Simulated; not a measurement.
# In2O6B2, r2SCAN: a self-consistent calculation at fixed positions

Program: an electronic-structure code (development build), plane waves with its own PAW datasets. The cell matches entry 2010257 of the Crystallography Open Database, at 0.976 times its volume per atom.

## Input

Lengths are in Å, energies in eV and positions fractional. Keys for the starting density, mixing and convergence are left out.

```yaml
crystal:
  lattice:
    - [2.391082, 4.141471, 0.0]
    - [-2.391082, 4.141471, 0.0]
    - [-2.391082, 1.380487, 5.103805]
  atoms:
    - { symbol: In, position: [0.0, 0.0, 0.0] }
    - { symbol: In, position: [0.5, 0.0, 0.5] }
    - { symbol: O, position: [0.9638, 0.7862, 0.75] }
    - { symbol: O, position: [0.25, 0.2138, 0.75] }
    - { symbol: O, position: [0.5362, 0.5, 0.75] }
    - { symbol: O, position: [0.0362, 0.2138, 0.25] }
    - { symbol: O, position: [0.75, 0.7862, 0.25] }
    - { symbol: O, position: [0.4638, 0.5, 0.25] }
    - { symbol: B, position: [0.25, 0.5, 0.75] }
    - { symbol: B, position: [0.75, 0.5, 0.25] }
kpoints:
  mp_grid: { grid: [5, 5, 4], shift: [0.0, 0.0, 0.5] }
magnetization:
  spin_polarized: false
scf:
  occupations: { method: fermi_dirac }
  lower_state_search: "off"
hamiltonian:
  pseudopotentials: { kind: paw }
  xc: r2scan
total_charge: 2
basis:
  ecutwfc: 500
```

## Result

- Free energy: -14969.3280 eV per cell, -1496.9328 eV per atom (its zero depends on the PAW datasets)
- Energy extrapolated to zero smearing: -14969.2199 eV per cell
- Valence electrons: 66
- k-points at the start of the run: 30
- Spin: not polarised

Electrons near each atom are the smooth valence density's integral over a sphere (radii in Å: In 1.40, O 0.95, B 1.15). The spheres may overlap, only waves up to 11 Å⁻¹ are summed, and the values aren't ionic charges.

| Atom | Electrons |
|---|---|
| In 1 | 11.47 |
| In 2 | 11.47 |
| O 3 | 5.80 |
| O 4 | 5.80 |
| O 5 | 5.80 |
| O 6 | 5.80 |
| O 7 | 5.80 |
| O 8 | 5.80 |
| B 9 | 5.31 |
| B 10 | 5.31 |

Long-wave Fourier components of the smooth valence density, as its integral over the cell times exp(-iG·r), in electrons:

| h k l | d, Å | Re | Im |
|---|---|---|---|
| 0 1 0 | 3.643 | 8.83 | 0.00 |
| 1 0 -1 | 3.643 | 8.83 | 0.00 |
| 1 1 1 | 3.643 | 8.83 | 0.00 |
| 0 1 2 | 2.811 | 20.9 | 0.00 |
| 1 1 -1 | 2.811 | 20.9 | 0.00 |
| 1 0 1 | 2.811 | 20.9 | 0.00 |
| 0 0 2 | 2.552 | -12.4 | 0.00 |
| 1 2 1 | 2.391 | 3.48 | 0.00 |
| 1 -1 -1 | 2.391 | 3.48 | 0.00 |
| 2 1 0 | 2.391 | 3.48 | 0.00 |
| 1 2 0 | 2.165 | -16.0 | 0.00 |
| 1 2 2 | 2.165 | 16.0 | 0.00 |
| 1 -1 0 | 2.165 | 16.0 | 0.00 |
| 1 -1 -2 | 2.165 | -16.0 | 0.00 |

This state isn't known to be the ground state.
